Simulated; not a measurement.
# EuO6, B3LYP: a self-consistent calculation at fixed positions

Program: an electronic-structure code (development build), plane waves with its own PAW datasets. The system is an isolated atom, molecule or cluster in a periodic box.

## Input

Lengths are in Å, energies in eV and positions fractional. Keys for the starting density, mixing and convergence are left out.

```yaml
crystal:
  lattice:
    - [13.852944, 0.0, 0.0]
    - [0.0, 13.852944, 0.0]
    - [0.0, 0.0, 13.852944]
  atoms:
    - { symbol: Eu, position: [0.5, 0.5, 0.5], spin: 7 }
    - { symbol: O, position: [0.654438625, 0.5, 0.5] }
    - { symbol: O, position: [0.5, 0.654438625, 0.5] }
    - { symbol: O, position: [0.345561375, 0.5, 0.5] }
    - { symbol: O, position: [0.5, 0.345561375, 0.5] }
    - { symbol: O, position: [0.5, 0.5, 0.654438625] }
    - { symbol: O, position: [0.5, 0.5, 0.345561375] }
kpoints:
  mp_grid: { grid: [1, 1, 1], shift: [0, 0, 0] }
magnetization:
  spin_polarized: true
scf:
  occupations: { method: gaussian, width: 0.0542 }
hamiltonian:
  pseudopotentials: { kind: paw }
  xc: b3lyp
basis:
  ecutwfc: 420
```

## Result

- Free energy: -12175.3474 eV per cell, -1739.3353 eV per atom (its zero depends on the PAW datasets)
- Energy extrapolated to zero smearing: -12175.3474 eV per cell
- Valence electrons: 53
- k-points at the start of the run: 1
- Spin: collinear
- Total spin moment of the cell: about -3.0 μB

Electrons near each atom are the smooth valence density's integral over a sphere (radii in Å: Eu 1.40, O 0.95). The spheres may overlap, only waves up to 11 Å⁻¹ are summed, and the values aren't ionic charges. The spin moments are the program's own, from other spheres that don't overlap.

| Atom | Electrons | Spin moment, μB |
|---|---|---|
| Eu 1 | 15.21 | 5.57 |
| O 2 | 5.25 | -1.34 |
| O 3 | 5.25 | -1.34 |
| O 4 | 5.25 | -1.34 |
| O 5 | 5.25 | -1.34 |
| O 6 | 5.25 | -1.34 |
| O 7 | 5.25 | -1.34 |

Long-wave Fourier components of the smooth valence density, as its integral over the cell times exp(-iG·r), in electrons:

| h k l | d, Å | Re | Im |
|---|---|---|---|
| 0 0 1 | 13.853 | -46.6 | 0.00 |
| 0 1 0 | 13.853 | -46.6 | 0.00 |
| 1 0 0 | 13.853 | -46.6 | 0.00 |
| 0 1 1 | 9.796 | 40.5 | 0.00 |
| 0 1 -1 | 9.796 | 40.4 | 0.00 |
| 1 0 1 | 9.796 | 40.5 | 0.00 |
| 1 0 -1 | 9.796 | 40.4 | 0.00 |
| 1 1 0 | 9.796 | 40.4 | 0.00 |
| 1 -1 0 | 9.796 | 40.5 | 0.00 |
| 1 1 1 | 7.998 | -34.5 | 0.00 |
| 1 1 -1 | 7.998 | -34.5 | 0.00 |
| 1 -1 1 | 7.998 | -34.5 | 0.00 |
| 1 -1 -1 | 7.998 | -34.5 | 0.00 |
| 0 0 2 | 6.926 | 33.1 | 0.00 |

This state isn't known to be the ground state.
